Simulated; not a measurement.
# MoN, PBE: a self-consistent calculation at fixed positions

Program: an electronic-structure code (development build), plane waves with its own PAW datasets. The cell is a known structure type with other elements put in, at an estimated volume. It was generated, and needn't be a real material.

## Input

Lengths are in Å, energies in eV and positions fractional. Keys for the starting density, mixing and convergence are left out.

```yaml
crystal:
  lattice:
    - [0.0, 2.25998992, 2.25998992]
    - [2.25998992, 0.0, 2.25998992]
    - [2.25998992, 2.25998992, 0.0]
  atoms:
    - { symbol: Mo, position: [0.0, 0.0, 0.0], spin: 2.0 }
    - { symbol: "N", position: [0.5, 0.5, 0.5] }
kpoints:
  mp_grid: { grid: [7, 7, 7], shift: [0.0, 0.0, 0.0] }
magnetization:
  spin_polarized: true
scf:
  occupations: { method: fermi_dirac, width: 0.0157 }
hamiltonian:
  pseudopotentials: { kind: paw }
  xc: pbe
basis:
  ecutwfc: 420
```

## Result

- Free energy: -5339.7701 eV per cell, -2669.8850 eV per atom (its zero depends on the PAW datasets)
- Energy extrapolated to zero smearing: -5339.7692 eV per cell
- Valence electrons: 19
- k-points at the start of the run: 20
- Spin: collinear, with every site's spin moment under 0.01 μB

Electrons near each atom are the smooth valence density's integral over a sphere (radii in Å: Mo 1.40, N 1.02). The spheres may overlap, only waves up to 11 Å⁻¹ are summed, and the values aren't ionic charges.

| Atom | Electrons |
|---|---|
| Mo 1 | 12.63 |
| N 2 | 4.88 |

Long-wave Fourier components of the smooth valence density, as the integral over the cell of the density times exp(-iG·r), in electrons:

| h k l | d, Å | Re | Im |
|---|---|---|---|
| 0 0 1 | 2.610 | 3.58 | 0.00 |
| 0 1 0 | 2.610 | 3.58 | 0.00 |
| 1 0 0 | 2.610 | 3.58 | 0.00 |
| 1 1 1 | 2.610 | 3.58 | 0.00 |
| 0 1 1 | 2.260 | 7.81 | 0.00 |
| 1 0 1 | 2.260 | 7.81 | 0.00 |
| 1 1 0 | 2.260 | 7.81 | 0.00 |
| 0 1 -1 | 1.598 | 3.88 | 0.00 |
| 1 0 -1 | 1.598 | 3.88 | 0.00 |
| 1 1 2 | 1.598 | 3.88 | 0.00 |
| 1 2 1 | 1.598 | 3.88 | 0.00 |
| 1 -1 0 | 1.598 | 3.88 | 0.00 |
| 2 1 1 | 1.598 | 3.88 | 0.00 |
| 0 1 2 | 1.363 | 0.86 | 0.00 |

This state isn't known to be the ground state.
